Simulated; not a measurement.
# Bi4BrO6K, r2SCAN: a self-consistent calculation at fixed positions

Program: an electronic-structure code (development build), plane waves with its own PAW datasets. The cell is a known structure type with other elements put in, at an estimated volume. It was generated, and needn't be a real material.

## Input

Lengths are in Å, energies in eV and positions fractional. Keys for the starting density, mixing and convergence are left out.

```yaml
crystal:
  lattice:
    - [2.837238, 4.914237, 0.0]
    - [-2.837238, 4.914237, 0.0]
    - [0.0, 0.0, 9.676817]
  atoms:
    - { symbol: Bi, position: [0.3333, 0.3334, 0.208] }
    - { symbol: Bi, position: [0.6666, 0.6667, 0.208] }
    - { symbol: Bi, position: [0.3333, 0.3334, 0.792] }
    - { symbol: Bi, position: [0.6667, 0.6667, 0.792] }
    - { symbol: Br, position: [0.0, 0.0, 0.0] }
    - { symbol: O, position: [0.5, 0.5, 0.318] }
    - { symbol: O, position: [0.5, 0.0, 0.318] }
    - { symbol: O, position: [0.0, 0.5, 0.318] }
    - { symbol: O, position: [0.0, 0.5, 0.682] }
    - { symbol: O, position: [0.5, 0.0, 0.682] }
    - { symbol: O, position: [0.5, 0.5, 0.682] }
    - { symbol: K, position: [0.0, 0.0, 0.5] }
kpoints:
  mp_grid: { grid: [4, 4, 2], shift: [0.0, 0.0, 0.0] }
magnetization:
  spin_polarized: false
scf:
  occupations: { method: cold, width: 0.2443 }
  lower_state_search: "off"
hamiltonian:
  pseudopotentials: { kind: paw }
  xc: r2scan
basis:
  ecutwfc: 500
```

## Result

- Free energy: -57388.1142 eV per cell, -4782.3428 eV per atom (its zero depends on the PAW datasets)
- Energy extrapolated to zero smearing: -57388.1142 eV per cell
- Valence electrons: 112
- k-points at the start of the run: 14
- Spin: not polarised

Electrons near each atom are the smooth valence density's integral over a sphere (radii in Å: Bi 1.40, Br 1.40, O 0.95, K 1.40). The spheres may overlap, only waves up to 11 Å⁻¹ are summed, and the values aren't ionic charges.

| Atom | Electrons |
|---|---|
| Bi 1 | 13.41 |
| Bi 2 | 13.41 |
| Bi 3 | 13.41 |
| Bi 4 | 13.41 |
| Br 5 | 6.06 |
| O 6 | 5.84 |
| O 7 | 5.84 |
| O 8 | 5.84 |
| O 9 | 5.84 |
| O 10 | 5.84 |
| O 11 | 5.84 |
| K 12 | 7.77 |

Long-wave Fourier components of the smooth valence density, as its integral over the cell times exp(-iG·r), in electrons:

| h k l | d, Å | Re | Im |
|---|---|---|---|
| 0 0 1 | 9.677 | -2.09 | 0.00 |
| 0 1 0 | 4.914 | -21.6 | 0.01 |
| 1 1 0 | 4.914 | -21.6 | 0.00 |
| 1 0 0 | 4.914 | -21.6 | 0.00 |
| 0 0 2 | 4.838 | -47.8 | 0.00 |
| 0 1 1 | 4.382 | -2.97 | 0.00 |
| 0 1 -1 | 4.382 | -2.97 | 0.00 |
| 1 1 1 | 4.382 | -2.97 | 0.00 |
| 1 1 -1 | 4.382 | -2.96 | 0.01 |
| 1 0 1 | 4.382 | -2.97 | 0.00 |
| 1 0 -1 | 4.382 | -2.96 | -0.01 |
| 0 1 2 | 3.448 | 31.0 | 0.00 |
| 0 1 -2 | 3.448 | 31.0 | 0.00 |
| 1 0 2 | 3.448 | 31.0 | 0.00 |

This state isn't known to be the ground state.
